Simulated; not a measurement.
# Pt4Zr4Ge4, a composed functional: a self-consistent calculation at fixed positions

Program: an electronic-structure code (development build), plane waves with its own PAW datasets. The cell is strained, with displaced atoms. It was generated, and needn't be a real material.

## Input

Lengths are in Å, energies in eV and positions fractional. Keys for the starting density, mixing and convergence are left out.

```yaml
crystal:
  lattice:
    - [6.56754, -0.011757, 0.030173]
    - [-0.007019, 3.884092, -0.001449]
    - [0.034735, -0.002793, 7.504629]
  atoms:
    - { symbol: Pt, position: [0.146439, 0.271937, 0.066533] }
    - { symbol: Pt, position: [0.331694, 0.732705, 0.551407] }
    - { symbol: Pt, position: [0.689359, 0.232894, 0.433039] }
    - { symbol: Pt, position: [0.875366, 0.748168, 0.930646] }
    - { symbol: Zr, position: [0.02582, 0.304528, 0.690599] }
    - { symbol: Zr, position: [0.488065, 0.746341, 0.166918] }
    - { symbol: Zr, position: [0.490351, 0.224373, 0.825179] }
    - { symbol: Zr, position: [0.959603, 0.719001, 0.34816] }
    - { symbol: Ge, position: [0.241249, 0.247197, 0.418552] }
    - { symbol: Ge, position: [0.279711, 0.747047, 0.869899] }
    - { symbol: Ge, position: [0.756168, 0.23573, 0.117604] }
    - { symbol: Ge, position: [0.750515, 0.759455, 0.636934] }
kpoints:
  mp_grid: { grid: [3, 5, 3], shift: [0.5, 0.5, 0.0] }
magnetization:
  spin_polarized: false
scf:
  occupations: { method: fermi_dirac }
  lower_state_search: "off"
hamiltonian:
  pseudopotentials: { kind: paw }
  xc: { exchange: r2scan, correlation: pbe }
basis:
  ecutwfc: 500
```

## Result

- Free energy: -84135.0851 eV per cell, -7011.2571 eV per atom (its zero depends on the PAW datasets)
- Energy extrapolated to zero smearing: -84135.0427 eV per cell
- Valence electrons: 176
- k-points at the start of the run: 23
- Spin: not polarised

Electrons near each atom are the smooth valence density's integral over a sphere (radii in Å: Pt 1.40, Zr 1.40, Ge 1.40). The spheres may overlap, only waves up to 11 Å⁻¹ are summed, and the values aren't ionic charges.

| Atom | Electrons |
|---|---|
| Pt 1 | 17.24 |
| Pt 2 | 17.55 |
| Pt 3 | 17.37 |
| Pt 4 | 17.38 |
| Zr 5 | 10.38 |
| Zr 6 | 10.10 |
| Zr 7 | 10.33 |
| Zr 8 | 10.22 |
| Ge 9 | 13.90 |
| Ge 10 | 13.92 |
| Ge 11 | 13.69 |
| Ge 12 | 13.76 |

Long-wave Fourier components of the smooth valence density, as the integral over the cell of the density times exp(-iG·r), in electrons:

| h k l | d, Å | Re | Im |
|---|---|---|---|
| 0 0 1 | 7.504 | -1.84 | 4.48 |
| 1 0 0 | 6.567 | 5.76 | -0.78 |
| 1 0 1 | 4.965 | 16.3 | -0.14 |
| 1 0 -1 | 4.920 | 5.59 | 0.97 |
| 0 1 0 | 3.884 | -3.40 | 0.46 |
| 0 0 2 | 3.752 | 24.4 | 2.35 |
| 0 1 -1 | 3.450 | 23.6 | 0.82 |
| 0 1 1 | 3.448 | -22.7 | -0.56 |
| 1 -1 0 | 3.348 | -6.02 | 7.99 |
| 1 1 0 | 3.338 | -4.61 | 2.16 |
| 2 0 0 | 3.284 | -32.8 | 8.74 |
| 1 0 2 | 3.271 | 12.2 | -5.02 |
| 1 0 -2 | 3.245 | -5.69 | -7.65 |
| 1 -1 1 | 3.064 | 6.14 | 1.95 |

This state isn't known to be the ground state.
